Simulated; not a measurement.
# K4P4Na2In2, PBE: a self-consistent calculation at fixed positions

Program: an electronic-structure code (development build), plane waves with its own PAW datasets. The cell is strained, with displaced atoms. It was generated, and needn't be a real material.

## Input

Lengths are in Å, energies in eV and positions fractional. Keys for the starting density, mixing and convergence are left out.

```yaml
crystal:
  lattice:
    - [-0.000297, 0.001647, 6.690869]
    - [6.7148, 0.000289, -0.000297]
    - [3.357872, 7.521737, -3.343733]
  atoms:
    - { symbol: K, position: [0.815275, 0.389978, 0.647493] }
    - { symbol: K, position: [0.154109, 0.598053, 0.334153] }
    - { symbol: K, position: [0.631398, 0.05187, 0.334615] }
    - { symbol: K, position: [0.302729, 0.950506, 0.636237] }
    - { symbol: P, position: [0.595746, 0.608075, 0.191235] }
    - { symbol: P, position: [0.430347, 0.354243, 0.815276] }
    - { symbol: P, position: [0.891319, 0.81218, 0.793533] }
    - { symbol: P, position: [0.092177, 0.171147, 0.221041] }
    - { symbol: Na, position: [0.280701, 0.019954, 0.004758] }
    - { symbol: Na, position: [0.768534, 0.993205, 0.993126] }
    - { symbol: In, position: [0.749475, 0.497871, 0.989658] }
    - { symbol: In, position: [0.243387, 0.524748, 0.985938] }
kpoints:
  mp_grid: { grid: [3, 3, 3], shift: [0.0, 0.0, 0.0] }
magnetization:
  spin_polarized: false
scf:
  occupations: { method: fermi_dirac }
  lower_state_search: "off"
hamiltonian:
  pseudopotentials: { kind: paw }
  xc: pbe
basis:
  ecutwfc: 420
```

## Result

- Free energy: -23347.1705 eV per cell, -1945.5975 eV per atom (its zero depends on the PAW datasets)
- Energy extrapolated to zero smearing: -23347.1694 eV per cell
- Valence electrons: 100
- k-points at the start of the run: 14
- Spin: not polarised

Electrons near each atom are the smooth valence density's integral over a sphere (radii in Å: K 1.40, P 1.39, Na 1.40, In 1.40). The spheres may overlap, only waves up to 11 Å⁻¹ are summed, and the values aren't ionic charges.

| Atom | Electrons |
|---|---|
| K 1 | 7.83 |
| K 2 | 7.84 |
| K 3 | 7.84 |
| K 4 | 7.84 |
| P 5 | 4.38 |
| P 6 | 4.40 |
| P 7 | 4.40 |
| P 8 | 4.31 |
| Na 9 | 8.35 |
| Na 10 | 8.36 |
| In 11 | 11.51 |
| In 12 | 11.45 |

Long-wave Fourier components of the smooth valence density, as its integral over the cell times exp(-iG·r), in electrons:

| h k l | d, Å | Re | Im |
|---|---|---|---|
| 0 0 1 | 7.522 | 27.5 | 0.31 |
| 0 1 1 | 6.132 | -7.23 | -0.12 |
| 0 1 0 | 6.132 | -5.73 | -0.20 |
| 1 0 0 | 6.115 | -0.98 | 0.13 |
| 1 0 -1 | 6.112 | 0.81 | 0.63 |
| 1 -1 -1 | 4.740 | -0.58 | -0.54 |
| 1 1 0 | 4.739 | -1.00 | -0.06 |
| 0 1 2 | 4.018 | -5.56 | -1.75 |
| 0 1 -1 | 4.018 | -7.51 | 2.26 |
| 1 0 1 | 4.014 | -2.51 | 1.88 |
| 1 0 -2 | 4.012 | -0.93 | 0.00 |
| 1 -1 0 | 4.011 | -10.8 | -4.07 |
| 1 1 1 | 4.011 | 7.88 | 5.08 |
| 1 -1 -2 | 4.010 | 8.76 | 0.02 |

This state isn't known to be the ground state.
